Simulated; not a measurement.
# Mo12Se16, PBE: a self-consistent calculation at fixed positions

Program: an electronic-structure code (development build), plane waves with its own PAW datasets. The cell is strained, with displaced atoms. It was generated, and needn't be a real material.

## Input

Lengths are in Å, energies in eV and positions fractional. Keys for the starting density, mixing and convergence are left out.

```yaml
crystal:
  lattice:
    - [9.21451, 5.296053, 7.270719]
    - [-4.673479, 2.705414, 3.677624]
    - [0.016587, -5.421053, 3.706342]
  atoms:
    - { symbol: Mo, position: [0.112136, 0.405133, 0.548695] }
    - { symbol: Mo, position: [0.615163, 0.408094, 0.554813] }
    - { symbol: Mo, position: [0.270692, 0.224159, 0.424721] }
    - { symbol: Mo, position: [0.774348, 0.228908, 0.400854] }
    - { symbol: Mo, position: [0.209462, 0.544816, 0.219267] }
    - { symbol: Mo, position: [0.706263, 0.55125, 0.219901] }
    - { symbol: Mo, position: [0.390679, 0.590201, 0.457771] }
    - { symbol: Mo, position: [0.891761, 0.587989, 0.442522] }
    - { symbol: Mo, position: [0.231295, 0.77224, 0.590399] }
    - { symbol: Mo, position: [0.730269, 0.782141, 0.574543] }
    - { symbol: Mo, position: [0.294431, 0.453459, 0.763755] }
    - { symbol: Mo, position: [0.789959, 0.450465, 0.780631] }
    - { symbol: Se, position: [0.191666, 0.113636, 0.753143] }
    - { symbol: Se, position: [0.693387, 0.128115, 0.742444] }
    - { symbol: Se, position: [0.371577, 0.381391, 0.136563] }
    - { symbol: Se, position: [0.876356, 0.38331, 0.125923] }
    - { symbol: Se, position: [0.069111, 0.744426, 0.373363] }
    - { symbol: Se, position: [0.563121, 0.750372, 0.373277] }
    - { symbol: Se, position: [0.307575, 0.875443, 0.253324] }
    - { symbol: Se, position: [0.813569, 0.876692, 0.253686] }
    - { symbol: Se, position: [0.126535, 0.62005, 0.868377] }
    - { symbol: Se, position: [0.627049, 0.626022, 0.871269] }
    - { symbol: Se, position: [0.430601, 0.253633, 0.615288] }
    - { symbol: Se, position: [0.941055, 0.249569, 0.622208] }
    - { symbol: Se, position: [0.101988, 0.211328, 0.212913] }
    - { symbol: Se, position: [0.607288, 0.208664, 0.21719] }
    - { symbol: Se, position: [0.392468, 0.777646, 0.786356] }
    - { symbol: Se, position: [0.89906, 0.787868, 0.77612] }
kpoints:
  mp_grid: { grid: [2, 3, 3], shift: [0.0, 0.5, 0.0] }
magnetization:
  spin_polarized: false
scf:
  occupations: { method: fermi_dirac }
  lower_state_search: "off"
hamiltonian:
  pseudopotentials: { kind: paw }
  xc: pbe
basis:
  ecutwfc: 420
```

## Result

- Free energy: -146989.7945 eV per cell, -5249.6355 eV per atom (its zero depends on the PAW datasets)
- Energy extrapolated to zero smearing: -146989.4934 eV per cell
- Valence electrons: 424
- k-points at the start of the run: 10
- Spin: not polarised

Electrons near each atom are the smooth valence density's integral over a sphere (radii in Å: Mo 1.40, Se 1.40). The spheres may overlap, only waves up to 11 Å⁻¹ are summed, and the values aren't ionic charges.

| Atom | Electrons |
|---|---|
| Mo 1 | 13.10 |
| Mo 2 | 13.04 |
| Mo 3 | 13.18 |
| Mo 4 | 13.10 |
| Mo 5 | 13.08 |
| Mo 6 | 13.07 |
| Mo 7 | 13.16 |
| Mo 8 | 13.04 |
| Mo 9 | 13.20 |
| Mo 10 | 13.05 |
| Mo 11 | 13.23 |
| Mo 12 | 13.02 |
| Se 13 | 15.28 |
| Se 14 | 15.35 |
| Se 15 | 15.31 |
| Se 16 | 15.34 |
| Se 17 | 15.32 |
| Se 18 | 15.29 |
| Se 19 | 15.28 |
| Se 20 | 15.34 |
| Se 21 | 15.29 |
| Se 22 | 15.29 |
| Se 23 | 15.43 |
| Se 24 | 15.25 |
| Se 25 | 15.16 |
| Se 26 | 15.21 |
| Se 27 | 15.33 |
| Se 28 | 15.16 |

Long-wave Fourier components of the smooth valence density, as its integral over the cell times exp(-iG·r), in electrons:

| h k l | d, Å | Re | Im |
|---|---|---|---|
| 1 0 0 | 12.871 | 1.77 | -1.93 |
| 0 0 1 | 6.564 | -71.2 | -1.19 |
| 0 1 0 | 6.529 | -67.8 | 0.76 |
| 2 0 0 | 6.436 | -69.6 | 0.98 |
| 1 0 -1 | 5.894 | -1.75 | 2.00 |
| 1 -1 0 | 5.881 | -0.10 | 2.20 |
| 1 0 1 | 5.801 | 4.00 | 1.26 |
| 1 1 0 | 5.767 | 2.09 | -0.38 |
| 0 1 -1 | 4.691 | 2.85 | 1.52 |
| 2 0 -1 | 4.641 | 4.51 | -1.17 |
| 2 -1 0 | 4.640 | 3.20 | -1.73 |
| 0 1 1 | 4.569 | -7.49 | 1.03 |
| 2 0 1 | 4.551 | -5.66 | -3.43 |
| 2 1 0 | 4.529 | -7.57 | -1.25 |

This state isn't known to be the ground state.
